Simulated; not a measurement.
# InK4As2, BLYP: a self-consistent calculation at fixed positions

Program: an electronic-structure code (development build), plane waves with its own PAW datasets. The cell is a known structure type with other elements put in, at an estimated volume, with no exact symmetry. It was generated, and needn't be a real material.

## Input

Lengths are in Å, energies in eV and positions fractional. Keys for the starting density, mixing and convergence are left out.

```yaml
crystal:
  lattice:
    - [3.07399549, 5.19113649, -0.09493926]
    - [-2.96974132, 5.13094456, -0.06241517]
    - [-0.08398937, -3.57822587, 9.17399906]
  atoms:
    - { symbol: In, position: [0.978843, 0.996767, 0.013346] }
    - { symbol: K, position: [0.367445, 0.385824, 0.119243] }
    - { symbol: K, position: [0.638355, 0.583193, 0.85373] }
    - { symbol: As, position: [0.112254, 0.068673, 0.242023] }
    - { symbol: As, position: [0.90589, 0.921583, 0.762508] }
    - { symbol: K, position: [0.187782, 0.22123, 0.616997] }
    - { symbol: K, position: [0.79414, 0.7769, 0.366475] }
kpoints:
  mp_grid: { grid: [4, 4, 2], shift: [0.0, 0.5, 0.0] }
magnetization:
  spin_polarized: false
scf:
  occupations: { method: fermi_dirac }
  lower_state_search: "off"
hamiltonian:
  pseudopotentials: { kind: paw }
  xc: blyp
basis:
  ecutwfc: 420
```

## Result

- Free energy: -21522.3205 eV per cell, -3074.6172 eV per atom (its zero depends on the PAW datasets)
- Energy extrapolated to zero smearing: -21522.2629 eV per cell
- Valence electrons: 79
- k-points at the start of the run: 16
- Spin: not polarised

Electrons near each atom are the smooth valence density's integral over a sphere (radii in Å: In 1.40, K 1.40, As 1.40). The spheres may overlap, only waves up to 11 Å⁻¹ are summed, and the values aren't ionic charges.

| Atom | Electrons |
|---|---|
| In 1 | 12.05 |
| K 2 | 7.83 |
| K 3 | 7.84 |
| As 4 | 14.38 |
| As 5 | 14.13 |
| K 6 | 7.82 |
| K 7 | 7.81 |

Long-wave Fourier components of the smooth valence density, as its integral over the cell times exp(-iG·r), in electrons:

| h k l | d, Å | Re | Im |
|---|---|---|---|
| 0 0 1 | 9.118 | 13.3 | -0.68 |
| 1 0 0 | 5.142 | 26.6 | 0.64 |
| 1 1 -1 | 5.097 | 28.7 | 2.27 |
| 0 1 0 | 5.074 | 25.0 | -0.15 |
| 1 0 -1 | 4.950 | 16.2 | 1.31 |
| 0 1 -1 | 4.846 | 10.3 | 2.15 |
| 1 1 0 | 4.779 | 10.9 | 0.64 |
| 0 0 2 | 4.559 | -16.6 | -1.15 |
| 1 1 -2 | 4.179 | -5.35 | 3.89 |
| 1 0 1 | 4.121 | -11.0 | 1.19 |
| 0 1 1 | 4.112 | -4.84 | -2.55 |
| 1 0 -2 | 3.839 | 13.0 | 0.80 |
| 0 1 -2 | 3.769 | 9.15 | -1.18 |
| 1 1 1 | 3.698 | 9.68 | 4.28 |

This state isn't known to be the ground state.
